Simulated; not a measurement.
# O6RhReSr2, PBE: a self-consistent calculation at fixed positions

Program: an electronic-structure code (development build), plane waves with its own PAW datasets. The cell is a known structure type with other elements put in, then strained and with its atoms displaced. It was generated, and needn't be a real material.

## Input

Lengths are in Å, energies in eV and positions fractional. Keys for the starting density, mixing and convergence are left out.

```yaml
crystal:
  lattice:
    - [0.012624, 5.448469, -0.01878]
    - [5.448345, 0.012624, -0.024357]
    - [2.747892, 2.743968, -3.905671]
  atoms:
    - { symbol: O, position: [0.207127, 0.298727, 0.007427] }
    - { symbol: O, position: [0.289032, 0.716911, 0.006195] }
    - { symbol: O, position: [0.73253, 0.701365, 0.005607] }
    - { symbol: O, position: [0.710123, 0.198008, 0.017618] }
    - { symbol: Rh, position: [0.004452, 0.004794, 0.988782] }
    - { symbol: Re, position: [0.491789, 0.479938, 0.974418] }
    - { symbol: Sr, position: [0.761803, 0.254504, 0.467357] }
    - { symbol: Sr, position: [0.296969, 0.760761, 0.464959] }
    - { symbol: O, position: [0.218025, 0.25303, 0.485124] }
    - { symbol: O, position: [0.742281, 0.747235, 0.524168] }
kpoints:
  mp_grid: { grid: [4, 4, 5], shift: [0.0, 0.5, 0.5] }
magnetization:
  spin_polarized: false
scf:
  occupations: { method: gaussian, width: 0.0796 }
  lower_state_search: "off"
hamiltonian:
  pseudopotentials: { kind: paw }
  xc: pbe
basis:
  ecutwfc: 420
```

## Result

- Free energy: -27764.7549 eV per cell, -2776.4755 eV per atom (its zero depends on the PAW datasets)
- Energy extrapolated to zero smearing: -27764.7434 eV per cell
- Valence electrons: 88
- k-points at the start of the run: 40
- Spin: not polarised

Electrons near each atom are the smooth valence density's integral over a sphere (radii in Å: O 0.95, Rh 1.40, Re 1.40, Sr 1.40). The spheres may overlap, only waves up to 11 Å⁻¹ are summed, and the values aren't ionic charges.

| Atom | Electrons |
|---|---|
| O 1 | 5.97 |
| O 2 | 5.94 |
| O 3 | 5.78 |
| O 4 | 5.85 |
| Rh 5 | 16.80 |
| Re 6 | 16.02 |
| Sr 7 | 8.15 |
| Sr 8 | 8.17 |
| O 9 | 5.78 |
| O 10 | 5.89 |

Long-wave Fourier components of the smooth valence density, as its integral over the cell times exp(-iG·r), in electrons:

| h k l | d, Å | Re | Im |
|---|---|---|---|
| 0 1 1 | 4.479 | -1.30 | -2.20 |
| 1 0 1 | 4.475 | 0.61 | -1.47 |
| 1 0 0 | 4.446 | 0.15 | -0.40 |
| 0 1 0 | 4.442 | 0.11 | -1.59 |
| 0 0 1 | 3.884 | 21.0 | -0.98 |
| 1 1 1 | 3.861 | 19.8 | 5.10 |
| 1 -1 0 | 3.844 | 20.3 | 6.55 |
| 1 1 2 | 2.754 | 16.3 | 5.48 |
| 1 -1 -1 | 2.734 | 15.7 | -3.20 |
| 1 -1 1 | 2.730 | 16.9 | 5.08 |
| 2 0 1 | 2.724 | 17.2 | 0.28 |
| 0 2 1 | 2.724 | 18.6 | 0.26 |
| 1 1 0 | 2.723 | 16.1 | -1.63 |
| 0 1 2 | 2.347 | 2.29 | -1.64 |

This state isn't known to be the ground state.
